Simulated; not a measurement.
# Hg4Cs4, a composed functional: a self-consistent calculation at fixed positions

Program: an electronic-structure code (development build), plane waves with its own PAW datasets. The cell is a known structure type with other elements put in, at an estimated volume. It was generated, and needn't be a real material.

## Input

Lengths are in Å, energies in eV and positions fractional. Keys for the starting density, mixing and convergence are left out.

```yaml
crystal:
  lattice:
    - [6.396081, 0.0, 0.0]
    - [0.0, 6.396081, 0.0]
    - [0.0, 0.0, 6.396081]
  atoms:
    - { symbol: Hg, position: [0.15, 0.15, 0.15] }
    - { symbol: Hg, position: [0.35, 0.85, 0.65] }
    - { symbol: Hg, position: [0.65, 0.35, 0.85] }
    - { symbol: Hg, position: [0.85, 0.65, 0.35] }
    - { symbol: Cs, position: [0.844, 0.844, 0.844] }
    - { symbol: Cs, position: [0.656, 0.156, 0.344] }
    - { symbol: Cs, position: [0.344, 0.656, 0.156] }
    - { symbol: Cs, position: [0.156, 0.344, 0.656] }
kpoints:
  mp_grid: { grid: [2, 2, 2], shift: [0, 0, 0] }
magnetization:
  spin_polarized: false
scf:
  occupations: { method: fermi_dirac }
hamiltonian:
  pseudopotentials: { kind: paw }
  xc:
    exchange: hjs_pbesol
    correlation: pbesol
    exx: { coeff: 0.286, omega: 0.24 }
basis:
  ecutwfc: 420
```

## Result

The hybrid ran on the mesh above. Its free energy and density were then corrected to a 3×3×3 mesh, by adding the change that a PBEsol run showed between the two meshes.

- Free energy: -77326.9005 eV per cell, -9665.8626 eV per atom (its zero depends on the PAW datasets)
- Valence electrons: 116
- k-points at the start of the run: 4
- Spin: not polarised

Electrons near each atom are the smooth valence density's integral over a sphere (radii in Å: Hg 1.40, Cs 1.40). The spheres may overlap, only waves up to 11 Å⁻¹ are summed, and the values aren't ionic charges.

| Atom | Electrons |
|---|---|
| Hg 1 | 18.61 |
| Hg 2 | 18.61 |
| Hg 3 | 18.61 |
| Hg 4 | 18.61 |
| Cs 5 | 6.73 |
| Cs 6 | 6.73 |
| Cs 7 | 6.73 |
| Cs 8 | 6.73 |

Long-wave Fourier components of the smooth valence density, as its integral over the cell times exp(-iG·r), in electrons:

| h k l | d, Å | Re | Im |
|---|---|---|---|
| 0 1 1 | 4.523 | 0.00 | -21.0 |
| 0 1 -1 | 4.523 | 0.00 | -21.0 |
| 1 0 1 | 4.523 | 0.00 | -21.0 |
| 1 0 -1 | 4.523 | 0.00 | 21.0 |
| 1 1 0 | 4.523 | 0.00 | -21.0 |
| 1 -1 0 | 4.523 | 0.00 | -21.0 |
| 1 1 1 | 3.693 | 14.6 | 21.1 |
| 1 1 -1 | 3.693 | 14.6 | -21.1 |
| 1 -1 1 | 3.693 | 14.6 | -21.1 |
| 1 -1 -1 | 3.693 | 14.6 | 21.1 |
| 0 0 2 | 3.198 | -21.3 | 0.00 |
| 0 2 0 | 3.198 | -21.3 | 0.00 |
| 2 0 0 | 3.198 | -21.3 | 0.00 |
| 0 1 2 | 2.860 | 0.00 | -21.2 |

This state isn't known to be the ground state.
